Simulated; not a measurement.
# Se2In2, r2SCAN: a self-consistent calculation at fixed positions

Program: an electronic-structure code (development build), plane waves with its own PAW datasets. The cell matches entry 1534648 of the Crystallography Open Database, at 0.991 times its volume per atom.

## Input

Lengths are in Å, energies in eV and positions fractional. Keys for the starting density, mixing and convergence are left out.

```yaml
crystal:
  lattice:
    - [1.99385782, 1.15115381, 8.29112876]
    - [-1.99385782, 1.15115381, 8.29112876]
    - [0.0, -2.30230763, 8.29112876]
  atoms:
    - { symbol: Se, position: [0.6155, 0.6155, 0.6155] }
    - { symbol: In, position: [0.0, 0.0, 0.0] }
    - { symbol: Se, position: [0.83, 0.83, 0.83] }
    - { symbol: In, position: [0.1122, 0.1122, 0.1122] }
kpoints:
  mp_grid: { grid: [5, 5, 5], shift: [0.0, 0.0, 0.0] }
magnetization:
  spin_polarized: false
scf:
  occupations: { method: fermi_dirac, width: 0.0672 }
  lower_state_search: "off"
hamiltonian:
  pseudopotentials: { kind: paw }
  xc: r2scan
basis:
  ecutwfc: 500
```

## Result

- Free energy: -22182.5549 eV per cell, -5545.6387 eV per atom (its zero depends on the PAW datasets)
- Energy extrapolated to zero smearing: -22182.5549 eV per cell
- Valence electrons: 58
- k-points at the start of the run: 19
- Spin: not polarised

Electrons near each atom are the smooth valence density's integral over a sphere (radii in Å: Se 1.40, In 1.40). The spheres may overlap, only waves up to 11 Å⁻¹ are summed, and the values aren't ionic charges.

| Atom | Electrons |
|---|---|
| Se 1 | 15.05 |
| In 2 | 11.48 |
| Se 3 | 15.05 |
| In 4 | 11.48 |

Long-wave Fourier components of the smooth valence density, as its integral over the cell times exp(-iG·r), in electrons:

| h k l | d, Å | Re | Im |
|---|---|---|---|
| 1 1 1 | 8.291 | -0.75 | 1.33 |
| 2 2 2 | 4.146 | 13.3 | 21.9 |
| 1 0 0 | 3.421 | 11.7 | 12.8 |
| 0 1 0 | 3.421 | 11.7 | 12.8 |
| 0 0 1 | 3.421 | 11.7 | 12.8 |
| 0 1 1 | 3.328 | 4.67 | -9.91 |
| 1 0 1 | 3.328 | 4.67 | -9.91 |
| 1 1 0 | 3.328 | 4.67 | -9.91 |
| 2 1 1 | 3.019 | -14.9 | -15.0 |
| 1 2 1 | 3.019 | -14.9 | -15.0 |
| 1 1 2 | 3.019 | -14.9 | -15.0 |
| 1 2 2 | 2.837 | 15.9 | -10.8 |
| 2 1 2 | 2.837 | 15.9 | -10.8 |
| 2 2 1 | 2.837 | 15.9 | -10.8 |

This state isn't known to be the ground state.
